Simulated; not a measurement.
# SnDyLi2S4, r2SCAN: a self-consistent calculation at fixed positions

Program: an electronic-structure code (development build), plane waves with its own PAW datasets. The cell is a known structure type with other elements put in, at an estimated volume. It was generated, and needn't be a real material.

## Input

Lengths are in Å, energies in eV and positions fractional. Keys for the starting density, mixing and convergence are left out.

```yaml
crystal:
  lattice:
    - [-3.33807984, 3.33807984, 3.96920165]
    - [3.33807984, -3.33807984, 3.96920165]
    - [3.33807984, 3.33807984, -3.96920165]
  atoms:
    - { symbol: Sn, position: [0.0, 0.0, 0.0] }
    - { symbol: Dy, position: [0.5, 0.5, 0.0] }
    - { symbol: Li, position: [0.25, 0.75, 0.5] }
    - { symbol: Li, position: [0.75, 0.25, 0.5] }
    - { symbol: S, position: [0.03526, 0.03526, 0.4132] }
    - { symbol: S, position: [0.96474, 0.37794, 0.0] }
    - { symbol: S, position: [0.62206, 0.62206, 0.5868] }
    - { symbol: S, position: [0.37794, 0.96474, 0.0] }
kpoints:
  mp_grid: { grid: [4, 4, 4], shift: [0.0, 0.0, 0.0] }
magnetization:
  spin_polarized: true
scf:
  occupations: { method: methfessel_paxton, width: 0.0688 }
hamiltonian:
  pseudopotentials: { kind: paw }
  xc: r2scan
basis:
  ecutwfc: 500
```

## Result

- Free energy: -20700.9099 eV per cell, -2587.6137 eV per atom (its zero depends on the PAW datasets)
- Energy extrapolated to zero smearing: -20700.9105 eV per cell
- Valence electrons: 64
- k-points at the start of the run: 36 (the crystal's symmetry wasn't imposed)
- Spin: collinear
- Total spin moment of the cell: about 4.1 μB

Electrons near each atom are the smooth valence density's integral over a sphere (radii in Å: Sn 1.40, Dy 1.40, Li 1.40, S 1.32). The spheres may overlap, only waves up to 11 Å⁻¹ are summed, and the values aren't ionic charges. The spin moments are the program's own, from other spheres that don't overlap.

| Atom | Electrons | Spin moment, μB |
|---|---|---|
| Sn 1 | 12.45 | -0.02 |
| Dy 2 | 17.72 | 4.20 |
| Li 3 | 2.78 | 0.00 |
| Li 4 | 2.78 | 0.00 |
| S 5 | 5.40 | -0.02 |
| S 6 | 5.41 | -0.02 |
| S 7 | 5.40 | -0.02 |
| S 8 | 5.41 | -0.02 |

Long-wave Fourier components of the smooth valence density, as its integral over the cell times exp(-iG·r), in electrons:

| h k l | d, Å | Re | Im |
|---|---|---|---|
| 0 1 0 | 5.109 | -2.96 | 0.01 |
| 0 1 -1 | 5.109 | -2.96 | 0.01 |
| 1 0 0 | 5.109 | -2.96 | 0.01 |
| 1 0 -1 | 5.109 | -2.96 | 0.01 |
| 0 0 1 | 4.721 | 23.4 | 0.00 |
| 1 -1 0 | 4.721 | 23.4 | 0.00 |
| 1 1 -1 | 3.969 | 12.0 | -0.01 |
| 1 -1 1 | 3.338 | 15.4 | 0.00 |
| 1 -1 -1 | 3.338 | 15.4 | 0.00 |
| 1 1 0 | 3.038 | 24.3 | -8.57 |
| 0 2 -1 | 3.038 | 24.3 | 8.54 |
| 1 1 -2 | 3.038 | 24.3 | -8.57 |
| 2 0 -1 | 3.038 | 24.3 | 8.54 |
| 0 1 1 | 2.795 | -5.55 | -4.21 |

This state isn't known to be the ground state. An open f shell has many self-consistent states, and a run often ends in a higher one.
